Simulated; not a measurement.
# Cu4Ag4S4, r2SCAN: a self-consistent calculation at fixed positions

Program: an electronic-structure code (development build), plane waves with its own PAW datasets. The cell matches entry 9011277 of the Crystallography Open Database, at 1.030 times its volume per atom.

## Input

Lengths are in Å, energies in eV and positions fractional. Keys for the starting density, mixing and convergence are left out.

```yaml
crystal:
  lattice:
    - [4.08288543, 0.0, 0.0]
    - [0.0, 6.65585761, 0.0]
    - [0.0, 0.0, 7.99278522]
  atoms:
    - { symbol: Cu, position: [0.0, 0.569, 0.72] }
    - { symbol: Cu, position: [0.0, 0.431, 0.22] }
    - { symbol: Cu, position: [0.5, 0.075, 0.738] }
    - { symbol: Cu, position: [0.5, 0.925, 0.238] }
    - { symbol: Ag, position: [0.0, 0.944, 0.5] }
    - { symbol: Ag, position: [0.0, 0.056, 0.0] }
    - { symbol: Ag, position: [0.5, 0.427, 0.9636] }
    - { symbol: Ag, position: [0.5, 0.573, 0.4636] }
    - { symbol: S, position: [0.0, 0.202, 0.712] }
    - { symbol: S, position: [0.0, 0.798, 0.212] }
    - { symbol: S, position: [0.5, 0.722, 0.768] }
    - { symbol: S, position: [0.5, 0.278, 0.268] }
kpoints:
  mp_grid: { grid: [5, 3, 3], shift: [0.0, 0.0, 0.0] }
magnetization:
  spin_polarized: false
scf:
  occupations: { method: fermi_dirac, width: 0.0946 }
  lower_state_search: "off"
hamiltonian:
  pseudopotentials: { kind: paw }
  xc: r2scan
basis:
  ecutwfc: 500
```

## Result

- Free energy: -60565.8029 eV per cell, -5047.1502 eV per atom (its zero depends on the PAW datasets)
- Energy extrapolated to zero smearing: -60565.8022 eV per cell
- Valence electrons: 176
- k-points at the start of the run: 12
- Spin: not polarised

Electrons near each atom are the smooth valence density's integral over a sphere (radii in Å: Cu 1.40, Ag 1.40, S 1.32). The spheres may overlap, only waves up to 11 Å⁻¹ are summed, and the values aren't ionic charges.

| Atom | Electrons |
|---|---|
| Cu 1 | 18.53 |
| Cu 2 | 18.53 |
| Cu 3 | 18.74 |
| Cu 4 | 18.74 |
| Ag 5 | 18.02 |
| Ag 6 | 18.02 |
| Ag 7 | 17.94 |
| Ag 8 | 17.94 |
| S 9 | 5.55 |
| S 10 | 5.55 |
| S 11 | 5.41 |
| S 12 | 5.41 |

Long-wave Fourier components of the smooth valence density, as the integral over the cell of the density times exp(-iG·r), in electrons:

| h k l | d, Å | Re | Im |
|---|---|---|---|
| 0 1 0 | 6.656 | 2.08 | 0.00 |
| 0 1 1 | 5.115 | 4.14 | -23.7 |
| 0 1 -1 | 5.115 | -4.14 | -23.7 |
| 0 0 2 | 3.996 | -19.7 | -5.41 |
| 1 1 0 | 3.480 | -1.56 | 0.00 |
| 1 -1 0 | 3.480 | -1.56 | 0.00 |
| 0 1 2 | 3.426 | 1.95 | -5.79 |
| 0 1 -2 | 3.426 | 1.95 | 5.79 |
| 0 2 0 | 3.328 | 63.8 | 0.00 |
| 1 1 1 | 3.191 | -17.6 | -0.42 |
| 1 1 -1 | 3.191 | 17.6 | -0.42 |
| 1 -1 1 | 3.191 | 17.6 | 0.42 |
| 1 -1 -1 | 3.191 | -17.6 | 0.42 |
| 0 2 1 | 3.072 | 46.1 | 9.75 |

This state isn't known to be the ground state.
